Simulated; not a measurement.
# Ir3SmB2, PBE: a self-consistent calculation at fixed positions

Program: an electronic-structure code (development build), plane waves with its own PAW datasets. The cell is a known structure type with other elements put in, then strained and with its atoms displaced. It was generated, and needn't be a real material.

## Input

Lengths are in Å, energies in eV and positions fractional. Keys for the starting density, mixing and convergence are left out.

```yaml
crystal:
  lattice:
    - [2.617755, 4.54426, 0.002906]
    - [-2.841421, 4.673394, 0.060286]
    - [-0.034014, 0.021627, 3.16073]
  atoms:
    - { symbol: Ir, position: [0.490454, 0.510111, 0.514394] }
    - { symbol: Ir, position: [0.493551, 0.987118, 0.493693] }
    - { symbol: Ir, position: [0.96389, 0.531963, 0.534436] }
    - { symbol: Sm, position: [0.00526, 0.990694, 0.038402] }
    - { symbol: B, position: [0.33802, 0.307665, 0.985909] }
    - { symbol: B, position: [0.657488, 0.679992, 0.996864] }
kpoints:
  mp_grid: { grid: [4, 4, 6], shift: [0.5, 0.0, 0.5] }
magnetization:
  spin_polarized: false
scf:
  occupations: { method: fermi_dirac }
  lower_state_search: "off"
hamiltonian:
  pseudopotentials: { kind: paw }
  xc: pbe
basis:
  ecutwfc: 420
```

## Result

- Free energy: -44360.9117 eV per cell, -7393.4853 eV per atom (its zero depends on the PAW datasets)
- Energy extrapolated to zero smearing: -44360.5370 eV per cell
- Valence electrons: 73
- k-points at the start of the run: 48
- Spin: not polarised

Electrons near each atom are the smooth valence density's integral over a sphere (radii in Å: Ir 1.40, Sm 1.40, B 1.15). The spheres may overlap, only waves up to 11 Å⁻¹ are summed, and the values aren't ionic charges.

| Atom | Electrons |
|---|---|
| Ir 1 | 16.37 |
| Ir 2 | 16.49 |
| Ir 3 | 16.47 |
| Sm 4 | 13.86 |
| B 5 | 3.03 |
| B 6 | 3.44 |

Long-wave Fourier components of the smooth valence density, as its integral over the cell times exp(-iG·r), in electrons:

| h k l | d, Å | Re | Im |
|---|---|---|---|
| 0 1 0 | 4.794 | -2.91 | 5.36 |
| 1 1 0 | 4.605 | -3.73 | -1.85 |
| 1 0 0 | 4.597 | -4.03 | 1.25 |
| 0 0 1 | 3.160 | -19.2 | 0.78 |
| 1 2 0 | 2.731 | 0.93 | -1.90 |
| 1 -1 0 | 2.727 | 1.64 | -3.11 |
| 0 1 1 | 2.669 | 14.7 | -7.48 |
| 2 1 0 | 2.622 | 1.03 | -1.22 |
| 1 1 1 | 2.621 | 14.3 | -1.22 |
| 1 0 -1 | 2.618 | 15.4 | -0.79 |
| 0 1 -1 | 2.608 | 14.7 | 2.27 |
| 1 0 1 | 2.591 | 14.4 | -1.73 |
| 1 1 -1 | 2.590 | 14.1 | 3.94 |
| 0 2 0 | 2.397 | 27.4 | -2.07 |

This state isn't known to be the ground state.
